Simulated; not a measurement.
# SrAs2Zn2, a composed functional: a self-consistent calculation at fixed positions

Program: an electronic-structure code (development build), plane waves with its own PAW datasets. The cell is a known structure type with other elements put in, at an estimated volume. It was generated, and needn't be a real material.

## Input

Lengths are in Å, energies in eV and positions fractional. Keys for the starting density, mixing and convergence are left out.

```yaml
crystal:
  lattice:
    - [0.0, 4.086096, 0.0]
    - [4.086096, 0.0, 0.0]
    - [2.043048, 2.043048, -6.724419]
  atoms:
    - { symbol: Sr, position: [0.0, 0.0, 0.0] }
    - { symbol: As, position: [0.3607, 0.3607, 0.2786] }
    - { symbol: As, position: [0.6393, 0.6393, 0.7214] }
    - { symbol: Zn, position: [0.75, 0.25, 0.5] }
    - { symbol: Zn, position: [0.25, 0.75, 0.5] }
kpoints:
  mp_grid: { grid: [3, 3, 2], shift: [0, 0, 0] }
magnetization:
  spin_polarized: false
scf:
  occupations: { method: methfessel_paxton, width: 0.1623 }
hamiltonian:
  pseudopotentials: { kind: paw }
  xc:
    exchange: pbe
    correlation: pbe
    exx: [{ coeff: 0.399, omega: 0.567 }, { coeff: 0.03 }]
basis:
  ecutwfc: 420
```

## Result

The hybrid ran on the mesh above. Its free energy and density were then corrected to a 5×5×3 mesh, by adding the change that a PBE run showed between the two meshes.

- Free energy: -19905.0258 eV per cell, -3981.0052 eV per atom (its zero depends on the PAW datasets)
- Valence electrons: 64
- k-points at the start of the run: 8
- Spin: not polarised

Electrons near each atom are the smooth valence density's integral over a sphere (radii in Å: Sr 1.40, As 1.40, Zn 1.40). The spheres may overlap, only waves up to 11 Å⁻¹ are summed, and the values aren't ionic charges.

| Atom | Electrons |
|---|---|
| Sr 1 | 7.89 |
| As 2 | 14.22 |
| As 3 | 14.22 |
| Zn 4 | 11.32 |
| Zn 5 | 11.32 |

Long-wave Fourier components of the smooth valence density, as the integral over the cell of the density times exp(-iG·r), in electrons:

| h k l | d, Å | Re | Im |
|---|---|---|---|
| 0 0 1 | 6.724 | -18.8 | 0.00 |
| 0 1 0 | 3.910 | -9.18 | 0.00 |
| 0 1 1 | 3.910 | -9.18 | 0.00 |
| 1 0 0 | 3.910 | -9.18 | 0.00 |
| 1 0 1 | 3.910 | -9.18 | 0.00 |
| 0 0 2 | 3.362 | 2.70 | 0.00 |
| 0 1 2 | 3.020 | 22.3 | 0.00 |
| 0 1 -1 | 3.020 | 22.3 | 0.00 |
| 1 0 2 | 3.020 | 22.3 | 0.00 |
| 1 0 -1 | 3.020 | 22.3 | 0.00 |
| 1 1 1 | 2.889 | 7.53 | 0.00 |
| 1 -1 0 | 2.889 | 7.53 | 0.00 |
| 1 1 0 | 2.655 | 16.4 | 0.00 |
| 1 1 2 | 2.655 | 16.4 | 0.00 |

This state isn't known to be the ground state.
